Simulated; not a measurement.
# TmCa7O8, PBE +U: a self-consistent calculation at fixed positions

Program: an electronic-structure code (development build), plane waves with its own PAW datasets. The cell is a crystal's, with a point defect. It was generated, and needn't be a real material.

## Input

Lengths are in Å, energies in eV and positions fractional. Keys for the starting density, mixing and convergence are left out.

```yaml
crystal:
  lattice:
    - [0.0, 4.81282507, 4.81282507]
    - [4.81282507, 0.0, 4.81282507]
    - [4.81282507, 4.81282507, 0.0]
  atoms:
    - { symbol: Tm, position: [0.0, 0.0, 0.0], spin: 2.0 }
    - { symbol: Ca, position: [0.0, 0.0, 0.5] }
    - { symbol: Ca, position: [0.0, 0.5, 0.0] }
    - { symbol: Ca, position: [0.0, 0.5, 0.5] }
    - { symbol: Ca, position: [0.5, 0.0, 0.0] }
    - { symbol: Ca, position: [0.5, 0.0, 0.5] }
    - { symbol: Ca, position: [0.5, 0.5, 0.0] }
    - { symbol: Ca, position: [0.5, 0.5, 0.5] }
    - { symbol: O, position: [0.25, 0.25, 0.25] }
    - { symbol: O, position: [0.25, 0.25, 0.75] }
    - { symbol: O, position: [0.25, 0.75, 0.25] }
    - { symbol: O, position: [0.25, 0.75, 0.75] }
    - { symbol: O, position: [0.75, 0.25, 0.25] }
    - { symbol: O, position: [0.75, 0.25, 0.75] }
    - { symbol: O, position: [0.75, 0.75, 0.25] }
    - { symbol: O, position: [0.75, 0.75, 0.75] }
kpoints:
  mp_grid: { grid: [3, 3, 3], shift: [0.0, 0.0, 0.0] }
magnetization:
  spin_polarized: true
scf:
  occupations: { method: fermi_dirac, width: 0.0108 }
hamiltonian:
  pseudopotentials: { kind: paw }
  xc: pbe
  hubbard:
    projectors: all-electron-ortho-atomic
    sites: [{ species: Tm, l: f, u_eff: 6.31 }]
basis:
  ecutwfc: 420
total_charge: 1
```

## Result

- Free energy: -30206.6591 eV per cell, -1887.9162 eV per atom (its zero depends on the PAW datasets)
- Energy extrapolated to zero smearing: -30206.6591 eV per cell
- Valence electrons: 140
- k-points at the start of the run: 14 (the crystal's symmetry wasn't imposed)
- Spin: collinear
- Total spin moment of the cell: about 2.0 μB

Electrons near each atom are the smooth valence density's integral over a sphere (radii in Å: Tm 1.40, Ca 1.40, O 0.95). The spheres may overlap, only waves up to 11 Å⁻¹ are summed, and the values aren't ionic charges. The spin moments are the program's own, from other spheres that don't overlap.

| Atom | Electrons | Spin moment, μB |
|---|---|---|
| Tm 1 | 20.68 | 1.97 |
| Ca 2 | 8.63 | 0.00 |
| Ca 3 | 8.63 | 0.00 |
| Ca 4 | 8.63 | 0.00 |
| Ca 5 | 8.63 | 0.00 |
| Ca 6 | 8.63 | 0.00 |
| Ca 7 | 8.63 | 0.00 |
| Ca 8 | 8.61 | 0.00 |
| O 9 | 5.65 | 0.00 |
| O 10 | 5.65 | 0.00 |
| O 11 | 5.65 | 0.00 |
| O 12 | 5.65 | 0.00 |
| O 13 | 5.65 | 0.00 |
| O 14 | 5.65 | 0.00 |
| O 15 | 5.65 | 0.00 |
| O 16 | 5.65 | 0.00 |

Eigenvalues of the Hubbard occupation matrices (spin up; spin down):

- Tm 1 4f: 1.00 1.00 1.00 1.00 1.00 1.00 1.00; 0.02 0.02 1.00 1.00 1.00 1.00 1.00

Long-wave Fourier components of the smooth valence density, as its integral over the cell times exp(-iG·r), in electrons:

| h k l | d, Å | Re | Im |
|---|---|---|---|
| 0 1 0 | 5.557 | 11.8 | 0.00 |
| 1 0 0 | 5.557 | 11.8 | 0.00 |
| 1 1 1 | 5.557 | 11.8 | 0.00 |
| 0 0 1 | 5.557 | 11.8 | 0.00 |
| 0 1 1 | 4.813 | 11.3 | 0.00 |
| 1 0 1 | 4.813 | 11.3 | 0.00 |
| 1 1 0 | 4.813 | 11.3 | 0.00 |
| 0 1 -1 | 3.403 | 10.4 | 0.00 |
| 1 0 -1 | 3.403 | 10.4 | 0.00 |
| 1 1 2 | 3.403 | 10.4 | 0.00 |
| 1 2 1 | 3.403 | 10.4 | 0.00 |
| 1 -1 0 | 3.403 | 10.4 | 0.00 |
| 2 1 1 | 3.403 | 10.4 | 0.00 |
| 0 1 2 | 2.902 | 9.76 | 0.00 |

This state isn't known to be the ground state. An open f shell has many self-consistent states, and a run often ends in a higher one.
